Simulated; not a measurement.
# BaSnAg2Se4, r2SCAN: a self-consistent calculation at fixed positions

Program: an electronic-structure code (development build), plane waves with its own PAW datasets. The cell is a known structure type with other elements put in, at an estimated volume, with no exact symmetry. It was generated, and needn't be a real material.

## Input

Lengths are in Å, energies in eV and positions fractional. Keys for the starting density, mixing and convergence are left out.

```yaml
crystal:
  lattice:
    - [-3.67495766, 4.37347591, 3.65368254]
    - [3.87961306, -4.26772766, 3.74125497]
    - [3.65331018, 4.2487211, -3.52844711]
  atoms:
    - { symbol: Ba, position: [0.048538, 0.039881, 0.003749] }
    - { symbol: Sn, position: [0.443563, 0.011692, 0.548656] }
    - { symbol: Ag, position: [0.26819, 0.530472, 0.744335] }
    - { symbol: Ag, position: [0.775516, 0.533461, 0.2854] }
    - { symbol: Se, position: [0.518189, 0.351598, 0.51638] }
    - { symbol: Se, position: [0.880696, 0.990469, 0.504585] }
    - { symbol: Se, position: [0.571812, 0.987514, 0.835433] }
    - { symbol: Se, position: [0.139263, 0.618059, 0.173109] }
kpoints:
  mp_grid: { grid: [3, 4, 3], shift: [0.5, 0.0, 0.5] }
magnetization:
  spin_polarized: false
scf:
  occupations: { method: fermi_dirac }
  lower_state_search: "off"
hamiltonian:
  pseudopotentials: { kind: paw }
  xc: r2scan
basis:
  ecutwfc: 500
```

## Result

- Free energy: -49125.8525 eV per cell, -6140.7316 eV per atom (its zero depends on the PAW datasets)
- Energy extrapolated to zero smearing: -49125.8518 eV per cell
- Valence electrons: 126
- k-points at the start of the run: 19
- Spin: not polarised

Electrons near each atom are the smooth valence density's integral over a sphere (radii in Å: Ba 1.40, Sn 1.40, Ag 1.40, Se 1.40). The spheres may overlap, only waves up to 11 Å⁻¹ are summed, and the values aren't ionic charges.

| Atom | Electrons |
|---|---|
| Ba 1 | 7.32 |
| Sn 2 | 12.84 |
| Ag 3 | 17.86 |
| Ag 4 | 17.98 |
| Se 5 | 15.21 |
| Se 6 | 15.01 |
| Se 7 | 15.59 |
| Se 8 | 15.08 |

Long-wave Fourier components of the smooth valence density, as the integral over the cell of the density times exp(-iG·r), in electrons:

| h k l | d, Å | Re | Im |
|---|---|---|---|
| 1 0 0 | 5.690 | -10.8 | 0.47 |
| 1 -1 0 | 5.686 | -12.3 | 0.72 |
| 0 0 1 | 5.651 | -23.0 | 5.11 |
| 0 1 -1 | 5.529 | -12.7 | -9.98 |
| 0 1 0 | 5.424 | -5.18 | 4.26 |
| 1 0 -1 | 5.128 | -1.02 | 13.2 |
| 1 -1 1 | 4.310 | -46.6 | 11.6 |
| 1 -1 -1 | 3.762 | 16.3 | 14.8 |
| 1 1 -1 | 3.692 | 11.2 | -4.78 |
| 1 0 1 | 3.402 | 27.4 | -34.9 |
| 1 -2 1 | 3.347 | 23.3 | -20.1 |
| 2 -1 0 | 3.340 | 34.4 | 25.2 |
| 0 1 -2 | 3.260 | 37.4 | -27.7 |
| 0 1 1 | 3.196 | 3.52 | 30.4 |

This state isn't known to be the ground state.
